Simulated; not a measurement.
# S4SnP, r2SCAN: a self-consistent calculation at fixed positions

Program: an electronic-structure code (development build), plane waves with its own PAW datasets. The cell is a known structure type with other elements put in, at an estimated volume. It was generated, and needn't be a real material.

## Input

Lengths are in Å, energies in eV and positions fractional. Keys for the starting density, mixing and convergence are left out.

```yaml
crystal:
  lattice:
    - [0.0, 5.637879, 0.0]
    - [6.013738, 0.0, 0.0]
    - [3.006869, 2.81894, -4.853946]
  atoms:
    - { symbol: S, position: [0.405, 0.315, 0.77] }
    - { symbol: S, position: [0.825, 0.915, 0.77] }
    - { symbol: S, position: [0.595, 0.085, 0.23] }
    - { symbol: S, position: [0.175, 0.685, 0.23] }
    - { symbol: Sn, position: [0.5, 0.0, 0.0] }
    - { symbol: P, position: [0.0, 0.0, 0.0] }
kpoints:
  mp_grid: { grid: [4, 4, 4], shift: [0.0, 0.0, 0.0] }
magnetization:
  spin_polarized: false
scf:
  occupations: { method: fermi_dirac }
  lower_state_search: "off"
hamiltonian:
  pseudopotentials: { kind: paw }
  xc: r2scan
basis:
  ecutwfc: 500
```

## Result

- Free energy: -10414.2499 eV per cell, -1735.7083 eV per atom (its zero depends on the PAW datasets)
- Energy extrapolated to zero smearing: -10414.1990 eV per cell
- Valence electrons: 43
- k-points at the start of the run: 18
- Spin: not polarised

Electrons near each atom are the smooth valence density's integral over a sphere (radii in Å: S 1.32, Sn 1.40, P 1.39). The spheres may overlap, only waves up to 11 Å⁻¹ are summed, and the values aren't ionic charges.

| Atom | Electrons |
|---|---|
| S 1 | 5.66 |
| S 2 | 5.66 |
| S 3 | 5.66 |
| S 4 | 5.66 |
| Sn 5 | 14.08 |
| P 6 | 4.49 |

Long-wave Fourier components of the smooth valence density, as its integral over the cell times exp(-iG·r), in electrons:

| h k l | d, Å | Re | Im |
|---|---|---|---|
| 0 1 0 | 5.112 | 18.6 | 0.00 |
| 0 1 1 | 5.112 | 18.6 | 0.00 |
| 1 0 0 | 4.875 | -11.0 | 0.00 |
| 1 0 1 | 4.875 | -11.0 | 0.00 |
| 0 0 1 | 4.854 | 16.3 | 0.00 |
| 1 1 1 | 4.113 | -8.65 | 0.00 |
| 1 -1 0 | 4.113 | -8.65 | 0.00 |
| 1 1 0 | 3.138 | -6.80 | 10.4 |
| 1 1 2 | 3.138 | -6.80 | -10.4 |
| 1 -1 1 | 3.138 | -6.80 | 10.4 |
| 1 -1 -1 | 3.138 | -6.80 | -10.4 |
| 0 2 1 | 3.007 | 1.63 | 0.00 |
| 0 1 2 | 2.850 | 7.48 | 0.00 |
| 0 1 -1 | 2.850 | 7.48 | 0.00 |

This state isn't known to be the ground state.
